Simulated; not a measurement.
# N2C8Ge4Cu2, r2SCAN: a self-consistent calculation at fixed positions

Program: an electronic-structure code (development build), plane waves with its own PAW datasets. The cell is a known structure type with other elements put in, then strained and with its atoms displaced. It was generated, and needn't be a real material.

## Input

Lengths are in Å, energies in eV and positions fractional. Keys for the starting density, mixing and convergence are left out.

```yaml
crystal:
  lattice:
    - [-0.020718, 6.290729, -0.001475]
    - [6.412574, -3.166642, -0.072952]
    - [-1.82023, 3.153419, -7.392425]
  atoms:
    - { symbol: "N", position: [0.867115, 0.865526, 0.116907] }
    - { symbol: "N", position: [0.151573, 0.142362, 0.882058] }
    - { symbol: C, position: [0.849274, 0.00571, 0.285464] }
    - { symbol: C, position: [0.134607, 0.009456, 0.730123] }
    - { symbol: C, position: [0.736049, 0.635384, 0.137945] }
    - { symbol: C, position: [0.238095, 0.341454, 0.881026] }
    - { symbol: C, position: [0.784119, 0.918245, 0.023348] }
    - { symbol: C, position: [0.879843, 0.10718, 0.962258] }
    - { symbol: C, position: [0.243461, 0.094931, 0.963416] }
    - { symbol: C, position: [0.115065, 0.888936, 0.022191] }
    - { symbol: Ge, position: [0.151459, 0.614248, 0.327008] }
    - { symbol: Ge, position: [0.826441, 0.348156, 0.669512] }
    - { symbol: Cu, position: [0.251717, 0.519879, 0.499305] }
    - { symbol: Cu, position: [0.716982, 0.504141, 0.529286] }
    - { symbol: Ge, position: [0.466366, 0.263725, 0.335511] }
    - { symbol: Ge, position: [0.568004, 0.766357, 0.646157] }
kpoints:
  mp_grid: { grid: [4, 3, 3], shift: [0.0, 0.0, 0.0] }
magnetization:
  spin_polarized: false
scf:
  occupations: { method: tetrahedron }
  lower_state_search: "off"
hamiltonian:
  pseudopotentials: { kind: paw }
  xc: r2scan
basis:
  ecutwfc: 500
```

## Result

- Free energy: -33214.8482 eV per cell, -2075.9280 eV per atom (its zero depends on the PAW datasets)
- Valence electrons: 136
- k-points at the start of the run: 19
- Spin: not polarised

Electrons near each atom are the smooth valence density's integral over a sphere (radii in Å: N 1.02, C 1.06, Ge 1.40, Cu 1.40). The spheres may overlap, only waves up to 11 Å⁻¹ are summed, and the values aren't ionic charges.

| Atom | Electrons |
|---|---|
| N 1 | 6.07 |
| N 2 | 6.60 |
| C 3 | 3.71 |
| C 4 | 4.06 |
| C 5 | 3.40 |
| C 6 | 3.99 |
| C 7 | 4.61 |
| C 8 | 4.13 |
| C 9 | 4.71 |
| C 10 | 4.16 |
| Ge 11 | 12.64 |
| Ge 12 | 12.53 |
| Cu 13 | 18.81 |
| Cu 14 | 18.82 |
| Ge 15 | 12.48 |
| Ge 16 | 12.61 |

Long-wave Fourier components of the smooth valence density, as the integral over the cell of the density times exp(-iG·r), in electrons:

| h k l | d, Å | Re | Im |
|---|---|---|---|
| 0 0 1 | 7.412 | -37.7 | 2.71 |
| 0 1 0 | 6.236 | -32.0 | -0.25 |
| 1 -1 1 | 5.453 | 9.40 | -1.52 |
| 1 0 0 | 5.426 | 1.15 | 2.82 |
| 0 1 -1 | 5.414 | 46.9 | -4.85 |
| 1 -1 0 | 5.093 | 8.43 | 1.43 |
| 1 0 1 | 5.074 | 6.19 | -2.46 |
| 0 1 1 | 4.314 | 54.0 | -1.62 |
| 1 -1 2 | 3.919 | 16.7 | 1.91 |
| 1 0 -1 | 3.907 | 29.1 | -2.25 |
| 0 0 2 | 3.706 | 16.8 | -5.17 |
| 0 1 -2 | 3.560 | -36.9 | 1.48 |
| 1 -2 1 | 3.539 | -4.62 | -0.87 |
| 1 -1 -1 | 3.538 | 24.2 | -3.38 |

This state isn't known to be the ground state.
